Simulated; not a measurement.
# Ti5Dy, a composed functional: a self-consistent calculation at fixed positions

Program: an electronic-structure code (development build), plane waves with its own PAW datasets. The cell is a known structure type with other elements put in, at an estimated volume. It was generated, and needn't be a real material.

## Input

Lengths are in Å, energies in eV and positions fractional. Keys for the starting density, mixing and convergence are left out.

```yaml
crystal:
  lattice:
    - [2.60969598, 4.52012489, 0.0]
    - [-2.60969598, 4.52012489, 0.0]
    - [0.0, 0.0, 4.23624335]
  atoms:
    - { symbol: Ti, position: [0.5, 0.5, 0.5] }
    - { symbol: Ti, position: [0.5, 0.0, 0.5] }
    - { symbol: Ti, position: [0.0, 0.5, 0.5] }
    - { symbol: Dy, position: [0.0, 0.0, 0.0] }
    - { symbol: Ti, position: [0.3333, 0.3334, 0.0] }
    - { symbol: Ti, position: [0.6666, 0.6667, 0.0] }
kpoints:
  mp_grid: { grid: [4, 4, 4], shift: [0.0, 0.0, 0.0] }
magnetization:
  spin_polarized: false
scf:
  occupations: { method: fermi_dirac }
  lower_state_search: "off"
hamiltonian:
  pseudopotentials: { kind: paw }
  xc:
    exchange: { pbe: { weight: 1.0, kappa: 0.871, mu: 0.2263 } }
    correlation: pbe
basis:
  ecutwfc: 420
```

## Result

- Free energy: -23120.2210 eV per cell, -3853.3702 eV per atom (its zero depends on the PAW datasets)
- Energy extrapolated to zero smearing: -23119.7478 eV per cell
- Valence electrons: 80
- k-points at the start of the run: 21
- Spin: not polarised

Electrons near each atom are the smooth valence density's integral over a sphere (radii in Å: Ti 1.40, Dy 1.40). The spheres may overlap, only waves up to 11 Å⁻¹ are summed, and the values aren't ionic charges.

| Atom | Electrons |
|---|---|
| Ti 1 | 11.39 |
| Ti 2 | 11.39 |
| Ti 3 | 11.39 |
| Dy 4 | 18.09 |
| Ti 5 | 11.37 |
| Ti 6 | 11.37 |

Long-wave Fourier components of the smooth valence density, as its integral over the cell times exp(-iG·r), in electrons:

| h k l | d, Å | Re | Im |
|---|---|---|---|
| 0 1 0 | 4.520 | -3.01 | 0.00 |
| 1 0 0 | 4.520 | -3.01 | 0.00 |
| 1 1 0 | 4.520 | -3.01 | 0.00 |
| 0 0 1 | 4.236 | 6.33 | 0.00 |
| 0 1 1 | 3.091 | 13.0 | 0.00 |
| 0 1 -1 | 3.091 | 13.0 | 0.00 |
| 1 0 1 | 3.091 | 13.0 | 0.00 |
| 1 0 -1 | 3.091 | 13.0 | 0.00 |
| 1 1 1 | 3.091 | 13.0 | 0.00 |
| 1 1 -1 | 3.091 | 13.0 | 0.00 |
| 1 -1 0 | 2.610 | 17.9 | 0.01 |
| 1 2 0 | 2.610 | 17.9 | 0.00 |
| 2 1 0 | 2.610 | 17.9 | 0.00 |
| 0 2 0 | 2.260 | 21.1 | 0.00 |

This state isn't known to be the ground state.
